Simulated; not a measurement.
# Sr2F4, PBE: a self-consistent calculation at fixed positions

Program: an electronic-structure code (development build), plane waves with its own PAW datasets. The cell is strained, with displaced atoms. It was generated, and needn't be a real material.

## Input

Lengths are in Å, energies in eV and positions fractional. Keys for the starting density, mixing and convergence are left out.

```yaml
crystal:
  lattice:
    - [-2.87875, 5.793668, 2.889721]
    - [2.912189, 0.004832, 2.913497]
    - [2.915173, 2.914122, 0.001847]
  atoms:
    - { symbol: Sr, position: [0.034586, 0.983866, 0.981466] }
    - { symbol: Sr, position: [0.506693, 0.519426, 0.017151] }
    - { symbol: F, position: [0.132893, 0.332133, 0.239313] }
    - { symbol: F, position: [0.594105, 0.859916, 0.20007] }
    - { symbol: F, position: [0.367238, 0.182923, 0.675365] }
    - { symbol: F, position: [0.850156, 0.653755, 0.632676] }
kpoints:
  mp_grid: { grid: [3, 5, 5], shift: [0.5, 0.0, 0.0] }
magnetization:
  spin_polarized: false
scf:
  occupations: { method: gaussian, width: 0.0315 }
  lower_state_search: "off"
hamiltonian:
  pseudopotentials: { kind: paw }
  xc: pbe
basis:
  ecutwfc: 420
```

## Result

- Free energy: -10333.0141 eV per cell, -1722.1690 eV per atom (its zero depends on the PAW datasets)
- Energy extrapolated to zero smearing: -10333.0141 eV per cell
- Valence electrons: 48
- k-points at the start of the run: 38
- Spin: not polarised

Electrons near each atom are the smooth valence density's integral over a sphere (radii in Å: Sr 1.40, F 0.96). The spheres may overlap, only waves up to 11 Å⁻¹ are summed, and the values aren't ionic charges.

| Atom | Electrons |
|---|---|
| Sr 1 | 8.14 |
| Sr 2 | 8.29 |
| F 3 | 6.74 |
| F 4 | 6.76 |
| F 5 | 6.76 |
| F 6 | 6.73 |

Long-wave Fourier components of the smooth valence density, as the integral over the cell of the density times exp(-iG·r), in electrons:

| h k l | d, Å | Re | Im |
|---|---|---|---|
| 1 0 0 | 6.676 | -1.90 | -2.17 |
| 0 1 1 | 3.514 | 2.60 | 1.66 |
| 1 0 1 | 3.511 | -2.73 | -0.53 |
| 0 1 0 | 3.511 | -0.09 | 0.09 |
| 1 1 1 | 3.364 | 10.2 | -1.12 |
| 0 0 1 | 3.361 | 6.17 | -1.77 |
| 1 -1 0 | 3.356 | 16.0 | -0.73 |
| 2 0 0 | 3.338 | 9.37 | -2.47 |
| 1 1 0 | 2.907 | -12.3 | -2.18 |
| 1 -1 -1 | 2.905 | -12.4 | 4.59 |
| 2 0 1 | 2.904 | -8.23 | -13.4 |
| 2 1 1 | 2.667 | 3.69 | 2.86 |
| 1 0 -1 | 2.665 | -1.07 | -1.82 |
| 2 -1 0 | 2.660 | 1.76 | -4.55 |

This state isn't known to be the ground state.
